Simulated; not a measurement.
# Lu2Cl2O4H4, PBEsol: a self-consistent calculation at fixed positions

Program: an electronic-structure code (development build), plane waves with its own PAW datasets. The cell is disordered. It was generated, and needn't be a real material.

## Input

Lengths are in Å, energies in eV and positions fractional. Keys for the starting density, mixing and convergence are left out.

```yaml
crystal:
  lattice:
    - [5.293687, 0.396896, 0.52698]
    - [1.345493, 5.037161, 0.14906]
    - [0.253649, 0.934544, 5.466556]
  atoms:
    - { symbol: Lu, position: [0.652262, 0.925131, 0.124354] }
    - { symbol: Lu, position: [0.245743, 0.438908, 0.728728] }
    - { symbol: Cl, position: [0.183978, 0.917013, 0.929327] }
    - { symbol: Cl, position: [0.195245, 0.00701, 0.498314] }
    - { symbol: O, position: [0.254427, 0.709723, 0.278093] }
    - { symbol: O, position: [0.685807, 0.060147, 0.571136] }
    - { symbol: H, position: [0.994391, 0.467344, 0.154453] }
    - { symbol: H, position: [0.755672, 0.348014, 0.492013] }
    - { symbol: O, position: [0.627339, 0.409376, 0.235831] }
    - { symbol: O, position: [0.660644, 0.648105, 0.612706] }
    - { symbol: H, position: [0.349286, 0.45697, 0.132538] }
    - { symbol: H, position: [0.928437, 0.645392, 0.434349] }
kpoints:
  mp_grid: { grid: [4, 4, 4], shift: [0.5, 0.0, 0.5] }
magnetization:
  spin_polarized: false
scf:
  occupations: { method: fermi_dirac }
  lower_state_search: "off"
hamiltonian:
  pseudopotentials: { kind: paw }
  xc: pbesol
basis:
  ecutwfc: 420
```

## Result

- Free energy: -33641.6425 eV per cell, -2803.4702 eV per atom (its zero depends on the PAW datasets)
- Energy extrapolated to zero smearing: -33641.5669 eV per cell
- Valence electrons: 92
- k-points at the start of the run: 32
- Spin: not polarised

Electrons near each atom are the smooth valence density's integral over a sphere (radii in Å: Lu 1.40, Cl 1.28, O 0.95, H 0.66). The spheres may overlap, only waves up to 11 Å⁻¹ are summed, and the values aren't ionic charges.

| Atom | Electrons |
|---|---|
| Lu 1 | 22.56 |
| Lu 2 | 22.63 |
| Cl 3 | 6.32 |
| Cl 4 | 6.27 |
| O 5 | 5.48 |
| O 6 | 5.38 |
| H 7 | 0.53 |
| H 8 | 0.44 |
| O 9 | 5.41 |
| O 10 | 5.38 |
| H 11 | 0.50 |
| H 12 | 0.48 |

Long-wave Fourier components of the smooth valence density, as its integral over the cell times exp(-iG·r), in electrons:

| h k l | d, Å | Re | Im |
|---|---|---|---|
| 0 0 1 | 5.412 | 1.65 | 1.91 |
| 1 0 0 | 5.012 | -15.5 | -5.19 |
| 0 1 0 | 4.857 | 2.53 | 8.16 |
| 1 1 0 | 4.196 | -12.9 | 20.8 |
| 0 1 1 | 3.947 | 23.9 | -14.7 |
| 1 0 1 | 3.866 | 21.0 | 16.3 |
| 1 1 1 | 3.738 | -17.0 | 0.80 |
| 1 0 -1 | 3.514 | -29.0 | -2.56 |
| 0 1 -1 | 3.354 | -1.24 | 26.4 |
| 1 -1 0 | 3.048 | 1.70 | 25.8 |
| 1 1 -1 | 3.011 | 0.36 | 8.13 |
| 1 -1 -1 | 2.707 | 3.19 | -4.30 |
| 0 0 2 | 2.706 | -14.6 | -25.2 |
| 1 -1 1 | 2.608 | -9.11 | 18.6 |

This state isn't known to be the ground state.
